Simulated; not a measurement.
# CrF6Mg, PBE with spin-orbit coupling: a self-consistent calculation at fixed positions

Program: an electronic-structure code (development build), plane waves with its own PAW datasets. The cell is strained, with displaced atoms. It was generated, and needn't be a real material.

## Input

Lengths are in Å, energies in eV and positions fractional. Keys for the starting density, mixing and convergence are left out.

```yaml
crystal:
  lattice:
    - [4.836806, -0.087256, 0.091031]
    - [-2.493969, 4.337613, -0.003914]
    - [0.128713, -2.821316, 4.274003]
  atoms:
    - { symbol: Cr, position: [0.997284, 0.011178, 0.0197], spin: 3, spin_axis: [0.02513, -0.55073, 0.8343] }
    - { symbol: F, position: [0.251683, 0.924551, 0.77233] }
    - { symbol: F, position: [0.86915, 0.11861, 0.754896] }
    - { symbol: F, position: [0.671713, 0.489549, 0.754677] }
    - { symbol: F, position: [0.744911, 0.074794, 0.224839] }
    - { symbol: F, position: [0.138584, 0.881287, 0.23691] }
    - { symbol: F, position: [0.350041, 0.477499, 0.232958] }
    - { symbol: Mg, position: [0.479688, 0.989773, 0.522573] }
kpoints:
  mp_grid: { grid: [5, 5, 4], shift: [0.0, 0.0, 0.0] }
magnetization:
  noncollinear: true
  spin_orbit: true
scf:
  occupations: { method: fermi_dirac, width: 0.045 }
hamiltonian:
  pseudopotentials: { kind: paw_fr }
  xc: pbe
basis:
  ecutwfc: 420
```

## Result

- Free energy: -10156.6728 eV per cell, -1269.5841 eV per atom (its zero depends on the PAW datasets)
- Energy extrapolated to zero smearing: -10156.6531 eV per cell
- Valence electrons: 66
- k-points at the start of the run: 100
- Spin: spinor wavefunctions
- Total spin moment of the cell: about (-1.6, -0.5, 1.0) μB

Electrons near each atom are the smooth valence density's integral over a sphere (radii in Å: Cr 1.40, F 0.96, Mg 1.40). The spheres may overlap, only waves up to 11 Å⁻¹ are summed, and the values aren't ionic charges. The spin moments are the program's own, under a smooth weight round each atom that overlaps its neighbours', so an atom can show some of a neighbour's spin and they needn't add up to the total.

| Atom | Electrons | Spin moment (x, y, z), μB |
|---|---|---|
| Cr 1 | 15.91 | -1.41, -0.46, 0.91 |
| F 2 | 6.85 | -0.12, -0.04, 0.08 |
| F 3 | 6.75 | -0.10, -0.03, 0.07 |
| F 4 | 6.77 | -0.09, -0.03, 0.06 |
| F 5 | 6.84 | -0.22, -0.07, 0.14 |
| F 6 | 6.76 | -0.14, -0.04, 0.09 |
| F 7 | 6.77 | -0.15, -0.05, 0.10 |
| Mg 8 | 11.10 | -0.01, 0.00, 0.00 |

Long-wave Fourier components of the smooth valence density, as its integral over the cell times exp(-iG·r), in electrons:

| h k l | d, Å | Re | Im |
|---|---|---|---|
| 0 0 1 | 4.299 | 6.27 | 0.00 |
| 0 1 -1 | 4.047 | 1.77 | -0.95 |
| 1 -1 0 | 4.032 | 3.49 | -0.90 |
| 1 0 0 | 3.997 | 4.16 | -0.60 |
| 0 1 0 | 3.606 | 25.0 | -1.43 |
| 1 -1 1 | 3.603 | 25.3 | -2.19 |
| 1 0 -1 | 3.423 | 23.9 | 1.90 |
| 1 0 1 | 2.599 | 8.77 | -0.58 |
| 0 1 -2 | 2.553 | 8.96 | 4.49 |
| 1 -1 -1 | 2.546 | 7.33 | 4.27 |
| 1 -2 1 | 2.502 | 3.39 | 1.29 |
| 1 1 -1 | 2.424 | -0.37 | 2.57 |
| 2 -1 0 | 2.416 | 2.29 | 1.40 |
| 1 -1 2 | 2.232 | 2.76 | 0.74 |

This state isn't known to be the ground state.
